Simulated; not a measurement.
# Ca2H2Br2, CAM-B3LYP: a self-consistent calculation at fixed positions

Program: an electronic-structure code (development build), plane waves with its own PAW datasets. The cell matches entry 9009166 of the Crystallography Open Database, at 0.988 times its volume per atom.

## Input

Lengths are in Å, energies in eV and positions fractional. Keys for the starting density, mixing and convergence are left out.

```yaml
crystal:
  lattice:
    - [3.843024, 0.0, 0.0]
    - [0.0, 3.843024, 0.0]
    - [0.0, 0.0, 7.880292]
  atoms:
    - { symbol: Ca, position: [0.0, 0.5, 0.14] }
    - { symbol: Ca, position: [0.5, 0.0, 0.86] }
    - { symbol: H, position: [0.0, 0.0, 0.0] }
    - { symbol: H, position: [0.5, 0.5, 0.0] }
    - { symbol: Br, position: [0.0, 0.5, 0.67] }
    - { symbol: Br, position: [0.5, 0.0, 0.33] }
kpoints:
  mp_grid: { grid: [3, 3, 2], shift: [0, 0, 0] }
magnetization:
  spin_polarized: false
scf:
  occupations: { method: methfessel_paxton, width: 0.0493 }
hamiltonian:
  pseudopotentials: { kind: paw }
  xc: cam_b3lyp
total_charge: 1
basis:
  ecutwfc: 420
```

## Result

The hybrid ran on the mesh above. Its free energy and density were then corrected to a 5×5×3 mesh, by adding the change that a BLYP run showed between the two meshes.

- Free energy: -9283.9239 eV per cell, -1547.3207 eV per atom (its zero depends on the PAW datasets)
- Valence electrons: 35
- k-points at the start of the run: 6
- Spin: not polarised

Electrons near each atom are the smooth valence density's integral over a sphere (radii in Å: Ca 1.40, H 0.66, Br 1.40). The spheres may overlap, only waves up to 11 Å⁻¹ are summed, and the values aren't ionic charges.

| Atom | Electrons |
|---|---|
| Ca 1 | 8.36 |
| Ca 2 | 8.36 |
| H 3 | 0.69 |
| H 4 | 0.69 |
| Br 5 | 5.91 |
| Br 6 | 5.91 |

Long-wave Fourier components of the smooth valence density, as its integral over the cell times exp(-iG·r), in electrons:

| h k l | d, Å | Re | Im |
|---|---|---|---|
| 0 0 1 | 7.880 | 7.31 | 0.00 |
| 0 0 2 | 3.940 | -5.17 | 0.00 |
| 0 1 1 | 3.454 | 0.00 | 3.28 |
| 0 1 -1 | 3.454 | 0.00 | -3.28 |
| 1 0 1 | 3.454 | 0.00 | -3.28 |
| 1 0 -1 | 3.454 | 0.00 | 3.28 |
| 0 1 2 | 2.751 | 0.00 | 14.2 |
| 0 1 -2 | 2.751 | 0.00 | -14.2 |
| 1 0 2 | 2.751 | 0.00 | -14.2 |
| 1 0 -2 | 2.751 | 0.00 | 14.2 |
| 1 1 0 | 2.717 | -13.2 | 0.00 |
| 1 -1 0 | 2.717 | -13.2 | 0.00 |
| 0 0 3 | 2.627 | -3.11 | 0.00 |
| 1 1 1 | 2.569 | -2.96 | 0.00 |

This state isn't known to be the ground state.
